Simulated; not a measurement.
# Ba2TeSF2, r2SCAN: a self-consistent calculation at fixed positions

Program: an electronic-structure code (development build), plane waves with its own PAW datasets. The cell is a crystal's, with a point defect. It was generated, and needn't be a real material.

## Input

Lengths are in Å, energies in eV and positions fractional. Keys for the starting density, mixing and convergence are left out.

```yaml
crystal:
  lattice:
    - [3.167351, 3.247228, 0.0722]
    - [3.202171, -3.281418, 0.059655]
    - [1.687415, -0.024384, -7.537874]
  atoms:
    - { symbol: Ba, position: [0.347584, 0.25698, 0.802273] }
    - { symbol: Ba, position: [0.715193, 0.673025, 0.208627] }
    - { symbol: Te, position: [0.848113, 0.837793, 0.585461] }
    - { symbol: S, position: [0.157588, 0.131742, 0.399142] }
    - { symbol: F, position: [0.232132, 0.764514, 0.018895] }
    - { symbol: F, position: [0.759171, 0.17143, 0.016177] }
kpoints:
  mp_grid: { grid: [4, 4, 3], shift: [0.0, 0.5, 0.5] }
magnetization:
  spin_polarized: false
scf:
  occupations: { method: fermi_dirac }
  lower_state_search: "off"
hamiltonian:
  pseudopotentials: { kind: paw }
  xc: r2scan
basis:
  ecutwfc: 500
```

## Result

- Free energy: -21459.1004 eV per cell, -3576.5167 eV per atom (its zero depends on the PAW datasets)
- Energy extrapolated to zero smearing: -21459.1004 eV per cell
- Valence electrons: 56
- k-points at the start of the run: 24
- Spin: not polarised

Electrons near each atom are the smooth valence density's integral over a sphere (radii in Å: Ba 1.40, Te 1.40, S 1.32, F 0.96). The spheres may overlap, only waves up to 11 Å⁻¹ are summed, and the values aren't ionic charges.

| Atom | Electrons |
|---|---|
| Ba 1 | 7.32 |
| Ba 2 | 7.34 |
| Te 3 | 14.43 |
| S 4 | 5.53 |
| F 5 | 6.72 |
| F 6 | 6.72 |

Long-wave Fourier components of the smooth valence density, as its integral over the cell times exp(-iG·r), in electrons:

| h k l | d, Å | Re | Im |
|---|---|---|---|
| 0 0 1 | 7.571 | 1.42 | 2.60 |
| 0 1 0 | 4.534 | 10.1 | 7.52 |
| 1 0 0 | 4.491 | 5.99 | 7.50 |
| 0 1 1 | 4.169 | -1.63 | -2.68 |
| 1 0 1 | 4.123 | -5.59 | -5.33 |
| 0 0 2 | 3.786 | 10.3 | -8.56 |
| 0 1 -1 | 3.660 | -6.16 | -8.78 |
| 1 0 -1 | 3.646 | -8.48 | -5.81 |
| 1 -1 0 | 3.264 | 9.38 | -2.42 |
| 0 1 2 | 3.142 | 21.2 | 1.44 |
| 1 1 0 | 3.122 | 0.34 | 8.56 |
| 1 0 2 | 3.117 | 18.9 | -2.14 |
| 1 1 1 | 3.112 | 2.55 | -5.60 |
| 1 -1 -1 | 3.002 | -19.5 | -2.07 |

This state isn't known to be the ground state.
